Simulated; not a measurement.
# Se7Na8Cu8, LDA: a self-consistent calculation at fixed positions

Program: an electronic-structure code (development build), plane waves with its own PAW datasets. The cell is a crystal's, with a point defect. It was generated, and needn't be a real material.

## Input

Lengths are in Å, energies in eV and positions fractional. Keys for the starting density, mixing and convergence are left out.

```yaml
crystal:
  lattice:
    - [4.062847, -0.010948, -6.659103]
    - [0.021216, 8.08252, 0.025917]
    - [4.1679, 0.032163, 6.722258]
  atoms:
    - { symbol: Se, position: [0.229791, 0.120096, 0.006013] }
    - { symbol: Se, position: [0.233082, 0.630309, 0.998759] }
    - { symbol: Se, position: [0.767567, 0.110551, 0.474818] }
    - { symbol: Se, position: [0.771697, 0.612249, 0.478269] }
    - { symbol: Se, position: [0.245961, 0.363953, 0.538973] }
    - { symbol: Se, position: [0.75209, 0.363947, 0.037416] }
    - { symbol: Se, position: [0.741058, 0.886573, 0.005069] }
    - { symbol: Na, position: [0.044983, 0.119853, 0.225715] }
    - { symbol: Na, position: [0.056142, 0.634099, 0.183116] }
    - { symbol: Na, position: [0.537766, 0.123891, 0.707495] }
    - { symbol: Na, position: [0.537249, 0.634258, 0.677357] }
    - { symbol: Na, position: [0.396038, 0.391359, 0.245442] }
    - { symbol: Na, position: [0.471556, 0.882141, 0.307896] }
    - { symbol: Na, position: [0.926979, 0.391719, 0.769639] }
    - { symbol: Na, position: [0.926636, 0.877603, 0.787583] }
    - { symbol: Cu, position: [0.133868, 0.106811, 0.630263] }
    - { symbol: Cu, position: [0.142269, 0.619655, 0.621291] }
    - { symbol: Cu, position: [0.586146, 0.128979, 0.135087] }
    - { symbol: Cu, position: [0.639075, 0.651574, 0.129594] }
    - { symbol: Cu, position: [0.346223, 0.373574, 0.855416] }
    - { symbol: Cu, position: [0.335575, 0.898809, 0.841203] }
    - { symbol: Cu, position: [0.897599, 0.364689, 0.339716] }
    - { symbol: Cu, position: [0.849467, 0.848249, 0.350207] }
kpoints:
  mp_grid: { grid: [3, 3, 3], shift: [0.0, 0.0, 0.0] }
magnetization:
  spin_polarized: false
scf:
  occupations: { method: gaussian, width: 0.0692 }
  lower_state_search: "off"
hamiltonian:
  pseudopotentials: { kind: paw }
  xc: lda
basis:
  ecutwfc: 420
```

## Result

- Free energy: -101870.1431 eV per cell, -4429.1367 eV per atom (its zero depends on the PAW datasets)
- Energy extrapolated to zero smearing: -101870.1431 eV per cell
- Valence electrons: 336
- k-points at the start of the run: 14
- Spin: not polarised

Electrons near each atom are the smooth valence density's integral over a sphere (radii in Å: Se 1.40, Na 1.40, Cu 1.40). The spheres may overlap, only waves up to 11 Å⁻¹ are summed, and the values aren't ionic charges.

| Atom | Electrons |
|---|---|
| Se 1 | 15.11 |
| Se 2 | 15.06 |
| Se 3 | 15.14 |
| Se 4 | 15.16 |
| Se 5 | 15.27 |
| Se 6 | 15.25 |
| Se 7 | 15.10 |
| Na 8 | 8.41 |
| Na 9 | 8.47 |
| Na 10 | 8.34 |
| Na 11 | 8.28 |
| Na 12 | 8.38 |
| Na 13 | 8.33 |
| Na 14 | 8.35 |
| Na 15 | 8.37 |
| Cu 16 | 18.49 |
| Cu 17 | 18.41 |
| Cu 18 | 18.52 |
| Cu 19 | 18.53 |
| Cu 20 | 18.52 |
| Cu 21 | 18.35 |
| Cu 22 | 18.79 |
| Cu 23 | 18.62 |

Long-wave Fourier components of the smooth valence density, as its integral over the cell times exp(-iG·r), in electrons:

| h k l | d, Å | Re | Im |
|---|---|---|---|
| 0 1 0 | 8.082 | -4.04 | -8.46 |
| 0 0 1 | 7.059 | 13.8 | -6.61 |
| 1 0 0 | 6.962 | 8.41 | 5.01 |
| 1 0 -1 | 6.690 | -116 | -11.3 |
| 0 1 1 | 5.337 | 11.5 | 7.59 |
| 0 1 -1 | 5.296 | 8.67 | 3.38 |
| 1 1 0 | 5.277 | -26.6 | 10.3 |
| 1 -1 0 | 5.272 | 10.3 | 10.4 |
| 1 -1 -1 | 5.170 | -13.6 | -18.3 |
| 1 1 -1 | 5.138 | 10.5 | -9.97 |
| 1 0 1 | 4.115 | 23.4 | -12.7 |
| 0 2 0 | 4.041 | 1.12 | -13.4 |
| 1 0 -2 | 3.947 | 12.5 | 1.18 |
| 2 0 -1 | 3.896 | -14.2 | 3.01 |

This state isn't known to be the ground state.
